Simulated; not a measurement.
# Eu2N2, PBE +U: a self-consistent calculation at fixed positions

Program: an electronic-structure code (development build), plane waves with its own PAW datasets. The cell is a known structure type with other elements put in, at an estimated volume. It was generated, and needn't be a real material.

## Input

Lengths are in Å, energies in eV and positions fractional. Keys for the starting density, mixing and convergence are left out.

```yaml
crystal:
  lattice:
    - [4.93413164, 2.46706582, 2.46706582]
    - [2.46706582, 4.93413164, 2.46706582]
    - [2.46706582, 2.46706582, 4.93413164]
  atoms:
    - { symbol: Eu, position: [0.0, 0.0, 0.0], spin: 6.0 }
    - { symbol: Eu, position: [0.5, 0.5, 0.5], spin: 6.0 }
    - { symbol: "N", position: [0.25, 0.25, 0.25] }
    - { symbol: "N", position: [0.75, 0.75, 0.75] }
kpoints:
  mp_grid: { grid: [6, 6, 6], shift: [0.5, 0.5, 0.5] }
magnetization:
  spin_polarized: true
scf:
  occupations: { method: fermi_dirac }
hamiltonian:
  pseudopotentials: { kind: paw }
  xc: pbe
  hubbard:
    projectors: all-electron-ortho-atomic
    sites: [{ species: Eu, l: f, u_eff: 3.5 }]
basis:
  ecutwfc: 420
```

## Result

- Free energy: -18303.1811 eV per cell, -4575.7953 eV per atom (its zero depends on the PAW datasets)
- Energy extrapolated to zero smearing: -18303.1549 eV per cell
- Valence electrons: 44
- k-points at the start of the run: 108 (the crystal's symmetry wasn't imposed)
- Spin: collinear
- Total spin moment of the cell: about 12.0 μB

Electrons near each atom are the smooth valence density's integral over a sphere (radii in Å: Eu 1.40, N 1.02). The spheres may overlap, only waves up to 11 Å⁻¹ are summed, and the values aren't ionic charges. The spin moments are the program's own, from other spheres that don't overlap.

| Atom | Electrons | Spin moment, μB |
|---|---|---|
| Eu 1 | 14.87 | 6.04 |
| Eu 2 | 14.88 | 6.04 |
| N 3 | 4.82 | -0.26 |
| N 4 | 4.82 | -0.26 |

Long-wave Fourier components of the smooth valence density, as its integral over the cell times exp(-iG·r), in electrons:

| h k l | d, Å | Re | Im |
|---|---|---|---|
| 0 1 1 | 2.849 | 11.6 | 0.00 |
| 1 0 1 | 2.849 | 11.6 | 0.00 |
| 1 1 0 | 2.849 | 11.6 | 0.00 |
| 2 2 2 | 2.849 | 11.6 | 0.00 |
| 2 1 1 | 2.467 | 21.5 | 0.00 |
| 1 2 1 | 2.467 | 21.5 | 0.00 |
| 1 1 2 | 2.467 | 21.5 | 0.00 |
| 3 3 3 | 1.899 | -0.03 | 0.00 |
| 1 0 -1 | 1.744 | 12.0 | 0.00 |
| 1 -1 0 | 1.744 | 12.0 | 0.00 |
| 3 2 3 | 1.744 | 12.0 | 0.00 |
| 0 1 -1 | 1.744 | 12.0 | 0.00 |
| 2 3 3 | 1.744 | 12.0 | 0.00 |
| 3 3 2 | 1.744 | 12.0 | 0.00 |

This state isn't known to be the ground state.
